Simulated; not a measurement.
# Mn2F4, r2SCAN +U: a self-consistent calculation at fixed positions

Program: an electronic-structure code (development build), plane waves with its own PAW datasets. The cell is strained, with displaced atoms. It was generated, and needn't be a real material.

## Input

Lengths are in Å, energies in eV and positions fractional. Keys for the starting density, mixing and convergence are left out.

```yaml
crystal:
  lattice:
    - [4.692479, 0.006374, -0.040359]
    - [0.006374, 4.806728, -0.149696]
    - [-0.027411, -0.10167, 3.440802]
  atoms:
    - { symbol: Mn, position: [0.001165, 0.001315, 0.997368], spin: 4.5 }
    - { symbol: Mn, position: [0.503591, 0.484745, 0.488073], spin: -4.5 }
    - { symbol: F, position: [0.326513, 0.307472, 0.014392] }
    - { symbol: F, position: [0.20393, 0.820626, 0.507852] }
    - { symbol: F, position: [0.704639, 0.701207, 0.999588] }
    - { symbol: F, position: [0.815622, 0.178502, 0.493217] }
kpoints:
  mp_grid: { grid: [4, 4, 5], shift: [0.0, 0.0, 0.0] }
magnetization:
  spin_polarized: true
scf:
  occupations: { method: fermi_dirac }
hamiltonian:
  pseudopotentials: { kind: paw }
  xc: r2scan
  hubbard:
    projectors: all-electron-ortho-atomic
    sites: [{ species: Mn, l: d, u_eff: 2.97 }]
basis:
  ecutwfc: 500
```

## Result

- Free energy: -11051.8794 eV per cell, -1841.9799 eV per atom (its zero depends on the PAW datasets)
- Energy extrapolated to zero smearing: -11051.8794 eV per cell
- Valence electrons: 58
- k-points at the start of the run: 42
- Spin: collinear
- Total spin moment of the cell: about 0.0 μB

Electrons near each atom are the smooth valence density's integral over a sphere (radii in Å: Mn 1.40, F 0.96). The spheres may overlap, only waves up to 11 Å⁻¹ are summed, and the values aren't ionic charges. The spin moments are the program's own, from other spheres that don't overlap.

| Atom | Electrons | Spin moment, μB |
|---|---|---|
| Mn 1 | 14.14 | 4.16 |
| Mn 2 | 14.06 | -4.11 |
| F 3 | 6.79 | -0.03 |
| F 4 | 6.77 | 0.02 |
| F 5 | 6.77 | 0.00 |
| F 6 | 6.79 | 0.02 |

Long-wave Fourier components of the smooth valence density, as its integral over the cell times exp(-iG·r), in electrons:

| h k l | d, Å | Re | Im |
|---|---|---|---|
| 0 1 0 | 4.800 | 1.43 | -1.13 |
| 1 0 0 | 4.692 | -0.37 | 0.39 |
| 0 0 1 | 3.436 | 0.02 | -1.12 |
| 1 1 0 | 3.359 | 24.6 | 1.04 |
| 1 -1 0 | 3.352 | 25.2 | -1.58 |
| 0 1 -1 | 2.877 | 12.8 | -0.12 |
| 1 0 -1 | 2.794 | 12.1 | -0.77 |
| 1 0 1 | 2.751 | 12.1 | 1.43 |
| 0 1 1 | 2.717 | 10.5 | 2.02 |
| 1 1 -1 | 2.470 | -17.4 | 0.88 |
| 1 -1 1 | 2.437 | 16.7 | -1.03 |
| 0 2 0 | 2.400 | 4.31 | 1.94 |
| 1 -1 -1 | 2.363 | 15.9 | 0.94 |
| 2 0 0 | 2.346 | 3.93 | 1.67 |

This state isn't known to be the ground state.
